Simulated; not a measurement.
# Co2VGa, HSE06: a self-consistent calculation at fixed positions

Program: an electronic-structure code (development build), plane waves with its own PAW datasets. The cell is strained, with displaced atoms. It was generated, and needn't be a real material.

## Input

Lengths are in Å, energies in eV and positions fractional. Keys for the starting density, mixing and convergence are left out.

```yaml
crystal:
  lattice:
    - [0.111796, 2.614029, 2.813277]
    - [2.984919, -0.009262, 2.934335]
    - [3.051306, 2.801475, -0.07565]
  atoms:
    - { symbol: Co, position: [0.181186, 0.298056, 0.257638], spin: 3.0 }
    - { symbol: Co, position: [0.761949, 0.745867, 0.77839], spin: 3.0 }
    - { symbol: V, position: [0.477293, 0.446635, 0.508113], spin: 2.0 }
    - { symbol: Ga, position: [0.01746, 0.047437, 0.013531] }
kpoints:
  mp_grid: { grid: [6, 5, 5], shift: [0, 0, 0] }
magnetization:
  spin_polarized: true
scf:
  occupations: { method: fermi_dirac }
hamiltonian:
  pseudopotentials: { kind: paw }
  xc: hse06
basis:
  ecutwfc: 420
```

## Result

- Free energy: -16942.5105 eV per cell, -4235.6276 eV per atom (its zero depends on the PAW datasets)
- Energy extrapolated to zero smearing: -16942.5000 eV per cell
- Valence electrons: 60
- k-points at the start of the run: 76
- Spin: collinear
- Total spin moment of the cell: about 2.0 μB

Electrons near each atom are the smooth valence density's integral over a sphere (radii in Å: Co 1.39, V 1.40, Ga 1.40). The spheres may overlap, only waves up to 11 Å⁻¹ are summed, and the values aren't ionic charges. The spin moments are the program's own, from other spheres that don't overlap.

| Atom | Electrons | Spin moment, μB |
|---|---|---|
| Co 1 | 17.29 | 1.47 |
| Co 2 | 17.22 | 1.50 |
| V 3 | 12.70 | -0.63 |
| Ga 4 | 12.81 | -0.01 |

Long-wave Fourier components of the smooth valence density, as the integral over the cell of the density times exp(-iG·r), in electrons:

| h k l | d, Å | Re | Im |
|---|---|---|---|
| 0 0 1 | 3.430 | 2.39 | -0.57 |
| 0 1 0 | 3.319 | -3.54 | -5.20 |
| 1 1 1 | 3.300 | -3.73 | -7.97 |
| 1 0 0 | 3.131 | 7.22 | -1.10 |
| 0 1 1 | 2.957 | -7.93 | 5.19 |
| 1 1 0 | 2.906 | -9.36 | -0.82 |
| 1 0 1 | 2.704 | -6.56 | -2.46 |
| 1 2 1 | 2.092 | 28.8 | -5.14 |
| 1 1 2 | 2.062 | 30.2 | -5.27 |
| 1 0 -1 | 2.053 | 31.1 | 6.45 |
| 0 1 -1 | 2.053 | 31.3 | 0.22 |
| 1 -1 0 | 1.935 | 28.0 | 5.51 |
| 2 1 1 | 1.913 | 26.7 | 0.85 |
| 0 1 2 | 1.802 | 1.44 | -4.25 |

This state isn't known to be the ground state.
